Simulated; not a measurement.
# V4N4, LDA: a self-consistent calculation at fixed positions

Program: an electronic-structure code (development build), plane waves with its own PAW datasets. The cell is a slab in vacuum. It was generated, and needn't be a real material.

## Input

Lengths are in Å, energies in eV and positions fractional. Keys for the starting density, mixing and convergence are left out.

```yaml
crystal:
  lattice:
    - [2.89502, 0.0, 0.0]
    - [1.454571, -2.507544, 0.0]
    - [0.0, 0.0, 25.42919926]
  atoms:
    - { symbol: V, position: [0.768333, 0.751486, 0.38555579] }
    - { symbol: V, position: [0.413733, 0.445142, 0.47961432] }
    - { symbol: V, position: [0.084038, 0.062785, 0.57265667] }
    - { symbol: V, position: [0.754138, 0.740544, 0.66573859] }
    - { symbol: "N", position: [0.434113, 0.407513, 0.33426141] }
    - { symbol: "N", position: [0.07347, 0.084601, 0.43298976] }
    - { symbol: "N", position: [0.769301, 0.730347, 0.52274199] }
    - { symbol: "N", position: [0.415899, 0.393346, 0.61745806] }
kpoints:
  mp_grid: { grid: [7, 7, 1], shift: [0.0, 0.0, 0.0] }
magnetization:
  spin_polarized: false
scf:
  occupations: { method: fermi_dirac }
  lower_state_search: "off"
hamiltonian:
  pseudopotentials: { kind: paw }
  xc: lda
efield:
  axis: 3
  dipole_correction: true
basis:
  ecutwfc: 420
```

## Result

- Free energy: -12942.1826 eV per cell, -1617.7728 eV per atom (its zero depends on the PAW datasets)
- Energy extrapolated to zero smearing: -12942.0638 eV per cell
- Valence electrons: 72
- k-points at the start of the run: 25
- Spin: not polarised

Electrons near each atom are the smooth valence density's integral over a sphere (radii in Å: V 1.40, N 1.02). The spheres may overlap, only waves up to 11 Å⁻¹ are summed, and the values aren't ionic charges.

| Atom | Electrons |
|---|---|
| V 1 | 12.84 |
| V 2 | 13.38 |
| V 3 | 13.14 |
| V 4 | 12.40 |
| N 5 | 4.50 |
| N 6 | 5.07 |
| N 7 | 5.10 |
| N 8 | 5.05 |

Long-wave Fourier components of the smooth valence density, as its integral over the cell times exp(-iG·r), in electrons:

| h k l | d, Å | Re | Im |
|---|---|---|---|
| 0 0 1 | 25.429 | -56.2 | 4.39 |
| 0 0 2 | 12.715 | 21.3 | -3.63 |
| 0 0 3 | 8.476 | 7.01 | -1.31 |
| 0 0 4 | 6.357 | -13.5 | 4.63 |
| 0 0 5 | 5.086 | 3.50 | -2.48 |
| 0 0 6 | 4.238 | 6.48 | -2.73 |
| 0 0 7 | 3.633 | -6.53 | 4.84 |
| 0 0 8 | 3.179 | 0.13 | -0.15 |
| 0 0 9 | 2.825 | 3.31 | -8.88 |
| 0 0 10 | 2.543 | 0.18 | 15.8 |
| 1 1 0 | 2.510 | -4.02 | 3.05 |
| 0 1 0 | 2.507 | -2.89 | 7.16 |
| 1 0 0 | 2.504 | -0.97 | 5.86 |
| 1 1 1 | 2.498 | 3.63 | -3.58 |

This state isn't known to be the ground state.
